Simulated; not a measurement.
# Y6Ga8Cl2, r2SCAN: a self-consistent calculation at fixed positions

Program: an electronic-structure code (development build), plane waves with its own PAW datasets. The cell is a slab in vacuum. It was generated, and needn't be a real material.

## Input

Lengths are in Å, energies in eV and positions fractional. Keys for the starting density, mixing and convergence are left out.

```yaml
crystal:
  lattice:
    - [7.819644, 0.0, 0.0]
    - [-0.142009, -7.983355, 0.0]
    - [0.0, 0.0, 16.948329]
  atoms:
    - { symbol: "Y", position: [0.789665, 0.824847, 0.313823] }
    - { symbol: "Y", position: [0.275892, 0.310094, 0.309767] }
    - { symbol: "Y", position: [0.630141, 0.477768, 0.135433] }
    - { symbol: "Y", position: [0.275244, 0.789934, 0.020203] }
    - { symbol: "Y", position: [0.957802, 0.160086, 0.139077] }
    - { symbol: "Y", position: [0.284832, 0.818431, 0.247986] }
    - { symbol: Ga, position: [0.350395, 0.141343, 0.140671] }
    - { symbol: Ga, position: [0.989179, 0.521552, 0.041052] }
    - { symbol: Ga, position: [0.627973, 0.841914, 0.151923] }
    - { symbol: Ga, position: [0.99059, 0.53166, 0.243155] }
    - { symbol: Ga, position: [0.593804, 0.105637, 0.045488] }
    - { symbol: Ga, position: [0.933314, 0.754283, 0.146332] }
    - { symbol: Ga, position: [0.595956, 0.105684, 0.233276] }
    - { symbol: Ga, position: [0.215317, 0.459919, 0.14539] }
    - { symbol: Cl, position: [0.546551, 0.572342, 0.313109] }
    - { symbol: Cl, position: [0.051434, 0.073146, 0.308828] }
kpoints:
  mp_grid: { grid: [3, 3, 1], shift: [0.0, 0.0, 0.0] }
magnetization:
  spin_polarized: false
scf:
  occupations: { method: fermi_dirac }
  lower_state_search: "off"
hamiltonian:
  pseudopotentials: { kind: paw }
  xc: r2scan
basis:
  ecutwfc: 500
```

## Result

- Free energy: -55653.1869 eV per cell, -3478.3242 eV per atom (its zero depends on the PAW datasets)
- Energy extrapolated to zero smearing: -55653.0010 eV per cell
- Valence electrons: 184
- k-points at the start of the run: 5
- Spin: not polarised

Electrons near each atom are the smooth valence density's integral over a sphere (radii in Å: Y 1.40, Ga 1.40, Cl 1.28). The spheres may overlap, only waves up to 11 Å⁻¹ are summed, and the values aren't ionic charges.

| Atom | Electrons |
|---|---|
| Y 1 | 8.80 |
| Y 2 | 8.80 |
| Y 3 | 8.68 |
| Y 4 | 8.63 |
| Y 5 | 8.70 |
| Y 6 | 8.71 |
| Ga 7 | 12.09 |
| Ga 8 | 11.92 |
| Ga 9 | 12.13 |
| Ga 10 | 12.08 |
| Ga 11 | 11.83 |
| Ga 12 | 12.16 |
| Ga 13 | 12.06 |
| Ga 14 | 12.09 |
| Cl 15 | 6.24 |
| Cl 16 | 6.30 |

Long-wave Fourier components of the smooth valence density, as its integral over the cell times exp(-iG·r), in electrons:

| h k l | d, Å | Re | Im |
|---|---|---|---|
| 0 0 1 | 16.948 | 69.4 | -134 |
| 0 0 2 | 8.474 | -42.9 | -63.6 |
| 0 1 0 | 7.983 | 0.61 | 6.85 |
| 1 0 0 | 7.818 | 2.26 | -2.03 |
| 0 1 1 | 7.222 | 2.69 | 0.72 |
| 0 1 -1 | 7.222 | -4.80 | 3.32 |
| 1 0 1 | 7.099 | 0.43 | -2.02 |
| 1 0 -1 | 7.099 | 0.40 | 0.93 |
| 0 1 2 | 5.811 | -4.06 | -0.82 |
| 0 1 -2 | 5.811 | -1.05 | -2.21 |
| 1 0 2 | 5.746 | 2.74 | -0.04 |
| 1 0 -2 | 5.746 | -3.47 | -1.34 |
| 0 0 3 | 5.649 | -12.8 | -3.72 |
| 1 -1 0 | 5.636 | -16.6 | -1.75 |

This state isn't known to be the ground state.
